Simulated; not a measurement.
# NiCl2, a composed functional: a self-consistent calculation at fixed positions

Program: an electronic-structure code (development build), plane waves with its own PAW datasets. The cell is strained, with displaced atoms. It was generated, and needn't be a real material.

## Input

Lengths are in Å, energies in eV and positions fractional. Keys for the starting density, mixing and convergence are left out.

```yaml
crystal:
  lattice:
    - [3.627034, -0.005601, -0.002931]
    - [-1.818367, 3.136219, -0.001934]
    - [-0.001548, -2.095344, 5.903246]
  atoms:
    - { symbol: Ni, position: [0.976655, 0.985711, 0.020392], spin: 2.0 }
    - { symbol: Cl, position: [0.296224, 0.539777, 0.772245] }
    - { symbol: Cl, position: [0.7393, 0.513847, 0.25872] }
kpoints:
  mp_grid: { grid: [4, 4, 2], shift: [0, 0, 0] }
magnetization:
  spin_polarized: true
scf:
  occupations: { method: fermi_dirac, width: 0.0843 }
hamiltonian:
  pseudopotentials: { kind: paw }
  xc:
    exchange: pbe
    correlation: pbe
    exx: [{ coeff: 0.173, omega: 1.003 }, { coeff: 0.065 }]
basis:
  ecutwfc: 420
```

## Result

The hybrid ran on the mesh above. Its free energy and density were then corrected to a 6×6×3 mesh, by adding the change that a PBE run showed between the two meshes.

- Free energy: -8000.7318 eV per cell, -2666.9106 eV per atom (its zero depends on the PAW datasets)
- Valence electrons: 32
- k-points at the start of the run: 20
- Spin: collinear
- Total spin moment of the cell: about 2.0 μB

Electrons near each atom are the smooth valence density's integral over a sphere (radii in Å: Ni 1.38, Cl 1.28). The spheres may overlap, only waves up to 11 Å⁻¹ are summed, and the values aren't ionic charges. The spin moments are the program's own, from other spheres that don't overlap.

| Atom | Electrons | Spin moment, μB |
|---|---|---|
| Ni 1 | 16.96 | 1.63 |
| Cl 2 | 6.18 | 0.15 |
| Cl 3 | 6.19 | 0.15 |

Long-wave Fourier components of the smooth valence density, as its integral over the cell times exp(-iG·r), in electrons:

| h k l | d, Å | Re | Im |
|---|---|---|---|
| 0 0 1 | 5.901 | 16.7 | -2.12 |
| 1 -1 0 | 3.095 | 14.3 | 0.81 |
| 0 1 -1 | 3.087 | 13.5 | 2.92 |
| 1 0 0 | 3.086 | 12.1 | 2.14 |
| 1 -1 1 | 2.962 | 6.54 | -0.68 |
| 1 0 -1 | 2.957 | 6.04 | 3.75 |
| 0 1 0 | 2.952 | 6.57 | 2.37 |
| 0 0 2 | 2.950 | 6.27 | -2.08 |
| 1 -1 -1 | 2.563 | 17.5 | 3.10 |
| 0 1 -2 | 2.560 | 17.0 | 4.36 |
| 1 0 1 | 2.555 | 17.4 | -0.83 |
| 1 -1 2 | 2.350 | 10.6 | -2.21 |
| 1 0 -2 | 2.350 | 11.2 | 4.67 |
| 0 1 1 | 2.344 | 11.1 | -0.26 |

This state isn't known to be the ground state.
